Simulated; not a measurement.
# Ba2PdO3, r2SCAN: a self-consistent calculation at fixed positions

Program: an electronic-structure code (development build), plane waves with its own PAW datasets. The cell is a slab in vacuum. It was generated, and needn't be a real material.

## Input

Lengths are in Å, energies in eV and positions fractional. Keys for the starting density, mixing and convergence are left out.

```yaml
crystal:
  lattice:
    - [3.741202, 0.0, 0.0]
    - [-0.123761, 4.010047, 0.0]
    - [0.0, 0.0, 21.31343578]
  atoms:
    - { symbol: Ba, position: [0.703284, 0.248191, 0.40054247] }
    - { symbol: Ba, position: [0.75178, 0.200258, 0.59073061] }
    - { symbol: Pd, position: [0.2299, 0.695576, 0.49192445] }
    - { symbol: O, position: [0.244794, 0.243057, 0.50067402] }
    - { symbol: O, position: [0.252874, 0.699031, 0.60119053] }
    - { symbol: O, position: [0.2401, 0.749083, 0.39880947] }
kpoints:
  mp_grid: { grid: [5, 5, 1], shift: [0.5, 0.0, 0.0] }
magnetization:
  spin_polarized: false
scf:
  occupations: { method: fermi_dirac }
  lower_state_search: "off"
hamiltonian:
  pseudopotentials: { kind: paw }
  xc: r2scan
efield:
  axis: 3
  dipole_correction: true
basis:
  ecutwfc: 500
```

## Result

- Free energy: -20624.0925 eV per cell, -3437.3487 eV per atom (its zero depends on the PAW datasets)
- Energy extrapolated to zero smearing: -20624.0865 eV per cell
- Valence electrons: 56
- k-points at the start of the run: 13
- Spin: not polarised

Electrons near each atom are the smooth valence density's integral over a sphere (radii in Å: Ba 1.40, Pd 1.40, O 0.95). The spheres may overlap, only waves up to 11 Å⁻¹ are summed, and the values aren't ionic charges.

| Atom | Electrons |
|---|---|
| Ba 1 | 7.41 |
| Ba 2 | 7.41 |
| Pd 3 | 17.68 |
| O 4 | 5.76 |
| O 5 | 5.56 |
| O 6 | 5.65 |

Long-wave Fourier components of the smooth valence density, as its integral over the cell times exp(-iG·r), in electrons:

| h k l | d, Å | Re | Im |
|---|---|---|---|
| 0 0 1 | 21.313 | -49.6 | -1.28 |
| 0 0 2 | 10.657 | 33.4 | 2.03 |
| 0 0 3 | 7.104 | -14.7 | -2.12 |
| 0 0 4 | 5.328 | 1.26 | 1.89 |
| 0 0 5 | 4.263 | 2.94 | -1.88 |
| 0 1 0 | 4.010 | -4.48 | 8.10 |
| 0 1 1 | 3.941 | 4.85 | -7.71 |
| 0 1 -1 | 3.941 | 3.89 | -7.86 |
| 0 1 2 | 3.753 | -5.25 | 6.65 |
| 0 1 -2 | 3.753 | -2.90 | 7.12 |
| 1 0 0 | 3.739 | 0.74 | -19.2 |
| 1 0 1 | 3.683 | -1.48 | 19.2 |
| 1 0 -1 | 3.683 | -0.41 | 18.2 |
| 0 0 6 | 3.552 | 1.34 | 2.39 |

This state isn't known to be the ground state.
